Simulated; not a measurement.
# Cr2O8V2, PBE +U: a self-consistent calculation at fixed positions

Program: an electronic-structure code (development build), plane waves with its own PAW datasets. The cell matches entry 1537316 of the Crystallography Open Database, at 0.989 times its volume per atom.

## Input

Lengths are in Å, energies in eV and positions fractional. Keys for the starting density, mixing and convergence are left out.

```yaml
crystal:
  lattice:
    - [2.77324659, 4.08814799, 0.0]
    - [2.77324659, -4.08814799, 0.0]
    - [0.0, 0.0, -5.95391339]
  atoms:
    - { symbol: Cr, position: [0.0, 0.0, 0.0] }
    - { symbol: Cr, position: [0.0, 0.0, 0.5] }
    - { symbol: O, position: [0.241, 0.759, 0.974] }
    - { symbol: O, position: [0.759, 0.241, 0.474] }
    - { symbol: O, position: [0.759, 0.241, 0.026] }
    - { symbol: O, position: [0.241, 0.759, 0.526] }
    - { symbol: O, position: [0.726, 0.776, 0.75] }
    - { symbol: O, position: [0.274, 0.224, 0.25] }
    - { symbol: O, position: [0.776, 0.726, 0.25] }
    - { symbol: O, position: [0.224, 0.274, 0.75] }
    - { symbol: V, position: [0.355, 0.645, 0.75] }
    - { symbol: V, position: [0.645, 0.355, 0.25] }
kpoints:
  mp_grid: { grid: [4, 4, 3], shift: [0.5, 0.5, 0.5] }
magnetization:
  spin_polarized: true
scf:
  occupations: { method: fermi_dirac }
hamiltonian:
  pseudopotentials: { kind: paw }
  xc: pbe
  hubbard:
    projectors: all-electron-ortho-atomic
    sites:
      - { species: Cr, l: d, u: 1.91, j: 0.45 }
      - { species: V, l: d, u: 5.84, j: 0.96 }
total_charge: 1
basis:
  ecutwfc: 420
```

## Result

- Free energy: -17120.9587 eV per cell, -1426.7466 eV per atom (its zero depends on the PAW datasets)
- Energy extrapolated to zero smearing: -17120.9013 eV per cell
- Valence electrons: 101
- k-points at the start of the run: 12
- Spin: collinear
- Total spin moment of the cell: about 5.0 μB

Electrons near each atom are the smooth valence density's integral over a sphere (radii in Å: Cr 1.40, O 0.95, V 1.40). The spheres may overlap, only waves up to 11 Å⁻¹ are summed, and the values aren't ionic charges. The spin moments are the program's own, from other spheres that don't overlap.

| Atom | Electrons | Spin moment, μB |
|---|---|---|
| Cr 1 | 13.63 | 2.18 |
| Cr 2 | 13.63 | 2.18 |
| O 3 | 5.76 | -0.06 |
| O 4 | 5.76 | -0.06 |
| O 5 | 5.76 | -0.06 |
| O 6 | 5.76 | -0.06 |
| O 7 | 5.76 | -0.07 |
| O 8 | 5.76 | -0.07 |
| O 9 | 5.76 | -0.07 |
| O 10 | 5.76 | -0.07 |
| V 11 | 15.37 | 0.11 |
| V 12 | 15.37 | 0.11 |

Long-wave Fourier components of the smooth valence density, as its integral over the cell times exp(-iG·r), in electrons:

| h k l | d, Å | Re | Im |
|---|---|---|---|
| 0 1 0 | 4.590 | 11.4 | 0.00 |
| 1 0 0 | 4.590 | 11.4 | 0.00 |
| 1 -1 0 | 4.088 | 15.6 | 0.00 |
| 0 1 1 | 3.635 | -17.6 | 0.00 |
| 0 1 -1 | 3.635 | 17.6 | 0.00 |
| 1 0 1 | 3.635 | 17.6 | 0.00 |
| 1 0 -1 | 3.635 | -17.6 | 0.00 |
| 1 -1 1 | 3.370 | -22.4 | 0.00 |
| 1 -1 -1 | 3.370 | 22.4 | 0.00 |
| 0 0 2 | 2.977 | 1.01 | 0.00 |
| 1 1 0 | 2.773 | 32.7 | 0.00 |
| 0 1 2 | 2.498 | 25.6 | 0.00 |
| 0 1 -2 | 2.498 | 25.6 | 0.00 |
| 1 0 2 | 2.498 | 25.6 | 0.00 |

This state isn't known to be the ground state.
